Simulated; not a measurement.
# NaPb3DyPd3, PBE: a self-consistent calculation at fixed positions

Program: an electronic-structure code (development build), plane waves with its own PAW datasets. The cell is a stack of two films. It was generated, and needn't be a real material.

## Input

Lengths are in Å, energies in eV and positions fractional. Keys for the starting density, mixing and convergence are left out.

```yaml
crystal:
  lattice:
    - [4.492426, 0.004196, -0.017504]
    - [0.004196, 4.462024, 0.003269]
    - [-0.039244, 0.007329, 10.006622]
  atoms:
    - { symbol: Na, position: [0.546374, 0.189521, 0.157649] }
    - { symbol: Pb, position: [0.97855, 0.714856, 0.148767] }
    - { symbol: Pb, position: [0.458122, 0.613982, 0.434571] }
    - { symbol: Pb, position: [0.011043, 0.227034, 0.42319] }
    - { symbol: Dy, position: [0.877082, 0.528466, 0.69086], spin: 5.0 }
    - { symbol: Pd, position: [0.378523, 0.002292, 0.700012], spin: 1.0 }
    - { symbol: Pd, position: [0.85024, 0.022811, 0.872712], spin: 1.0 }
    - { symbol: Pd, position: [0.416237, 0.594967, 0.900251], spin: 1.0 }
kpoints:
  mp_grid: { grid: [4, 4, 2], shift: [0.5, 0.5, 0.0] }
magnetization:
  spin_polarized: true
scf:
  occupations: { method: fermi_dirac }
hamiltonian:
  pseudopotentials: { kind: paw }
  xc: pbe
basis:
  ecutwfc: 420
```

## Result

- Free energy: -68729.9879 eV per cell, -8591.2485 eV per atom (its zero depends on the PAW datasets)
- Energy extrapolated to zero smearing: -68729.8373 eV per cell
- Valence electrons: 125
- k-points at the start of the run: 16
- Spin: collinear
- Total spin moment of the cell: about 4.7 μB

Electrons near each atom are the smooth valence density's integral over a sphere (radii in Å: Na 1.40, Pb 1.40, Dy 1.40, Pd 1.40). The spheres may overlap, only waves up to 11 Å⁻¹ are summed, and the values aren't ionic charges. The spin moments are the program's own, from other spheres that don't overlap.

| Atom | Electrons | Spin moment, μB |
|---|---|---|
| Na 1 | 8.33 | 0.00 |
| Pb 2 | 11.95 | 0.00 |
| Pb 3 | 12.14 | 0.00 |
| Pb 4 | 12.16 | 0.00 |
| Dy 5 | 17.81 | 4.65 |
| Pd 6 | 17.17 | 0.00 |
| Pd 7 | 17.16 | 0.00 |
| Pd 8 | 17.09 | 0.00 |

Long-wave Fourier components of the smooth valence density, as its integral over the cell times exp(-iG·r), in electrons:

| h k l | d, Å | Re | Im |
|---|---|---|---|
| 0 0 1 | 10.006 | 2.75 | 27.6 |
| 0 0 2 | 5.003 | -12.8 | 9.18 |
| 1 0 0 | 4.492 | -0.25 | 5.48 |
| 0 1 0 | 4.462 | -3.99 | 8.24 |
| 1 0 -1 | 4.110 | -0.02 | 9.69 |
| 1 0 1 | 4.086 | -6.07 | 2.80 |
| 0 1 1 | 4.077 | 1.40 | 13.1 |
| 0 1 -1 | 4.073 | 12.6 | 4.10 |
| 1 0 -2 | 3.356 | -5.97 | -0.13 |
| 0 0 3 | 3.336 | -9.19 | -12.7 |
| 0 1 2 | 3.333 | -6.95 | -0.27 |
| 1 0 2 | 3.330 | -1.90 | -9.97 |
| 0 1 -2 | 3.328 | -9.21 | -0.10 |
| 1 1 0 | 3.169 | 5.23 | -4.99 |

This state isn't known to be the ground state. An open f shell has many self-consistent states, and a run often ends in a higher one.
